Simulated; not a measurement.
# SnTiCo2, PBE: a self-consistent calculation at fixed positions

Program: an electronic-structure code (development build), plane waves with its own PAW datasets. The cell is strained, with displaced atoms. It was generated, and needn't be a real material.

## Input

Lengths are in Å, energies in eV and positions fractional. Keys for the starting density, mixing and convergence are left out.

```yaml
crystal:
  lattice:
    - [0.046996, 3.177891, 3.078273]
    - [3.12218, 0.001161, 3.124108]
    - [3.015367, 3.116913, 0.107974]
  atoms:
    - { symbol: Sn, position: [0.006463, 0.020714, 0.951651] }
    - { symbol: Ti, position: [0.475235, 0.492556, 0.516326], spin: 1, spin_axis: [0.69509, 0.71849, 0.02489] }
    - { symbol: Co, position: [0.210341, 0.18977, 0.309899], spin: -3, spin_axis: [0.69509, 0.71849, 0.02489] }
    - { symbol: Co, position: [0.760359, 0.693236, 0.735639], spin: 3, spin_axis: [0.69509, 0.71849, 0.02489] }
kpoints:
  mp_grid: { grid: [5, 5, 5], shift: [0.5, 0.5, 0.0] }
magnetization:
  noncollinear: true
  spin_orbit: false
scf:
  occupations: { method: fermi_dirac, width: 0.1044 }
hamiltonian:
  pseudopotentials: { kind: paw }
  xc: pbe
basis:
  ecutwfc: 420
```

## Result

- Free energy: -18776.6016 eV per cell, -4694.1504 eV per atom (its zero depends on the PAW datasets)
- Energy extrapolated to zero smearing: -18776.5550 eV per cell
- Valence electrons: 60
- k-points at the start of the run: 63
- Spin: spinor wavefunctions
- Total spin moment of the cell: about (1.2, 1.2, 0.0) μB

Electrons near each atom are the smooth valence density's integral over a sphere (radii in Å: Sn 1.40, Ti 1.40, Co 1.39). The spheres may overlap, only waves up to 11 Å⁻¹ are summed, and the values aren't ionic charges. The spin moments are the program's own, under a smooth weight round each atom that overlaps its neighbours', so an atom can show some of a neighbour's spin and they needn't add up to the total.

| Atom | Electrons | Spin moment (x, y, z), μB |
|---|---|---|
| Sn 1 | 12.70 | 0.01, 0.01, 0.00 |
| Ti 2 | 11.01 | -0.04, -0.04, 0.00 |
| Co 3 | 16.97 | 0.59, 0.61, 0.02 |
| Co 4 | 16.84 | 0.62, 0.64, 0.02 |

Long-wave Fourier components of the smooth valence density, as the integral over the cell of the density times exp(-iG·r), in electrons:

| h k l | d, Å | Re | Im |
|---|---|---|---|
| 1 1 1 | 3.616 | 2.78 | 1.00 |
| 0 1 0 | 3.614 | 1.30 | -1.50 |
| 1 0 0 | 3.538 | 5.45 | -1.27 |
| 0 0 1 | 3.447 | -5.56 | 4.46 |
| 1 0 1 | 3.146 | -10.0 | 3.98 |
| 1 1 0 | 3.044 | -7.11 | -11.1 |
| 0 1 1 | 3.042 | -8.72 | -4.53 |
| 2 1 1 | 2.211 | 30.1 | 10.1 |
| 1 -1 0 | 2.209 | 31.0 | -4.48 |
| 1 2 1 | 2.208 | 27.3 | 13.9 |
| 1 1 2 | 2.165 | 29.7 | 5.76 |
| 0 1 -1 | 2.165 | 27.7 | 8.07 |
| 1 0 -1 | 2.099 | 28.0 | 3.72 |
| 2 0 1 | 1.898 | -1.07 | 0.11 |

This state isn't known to be the ground state.
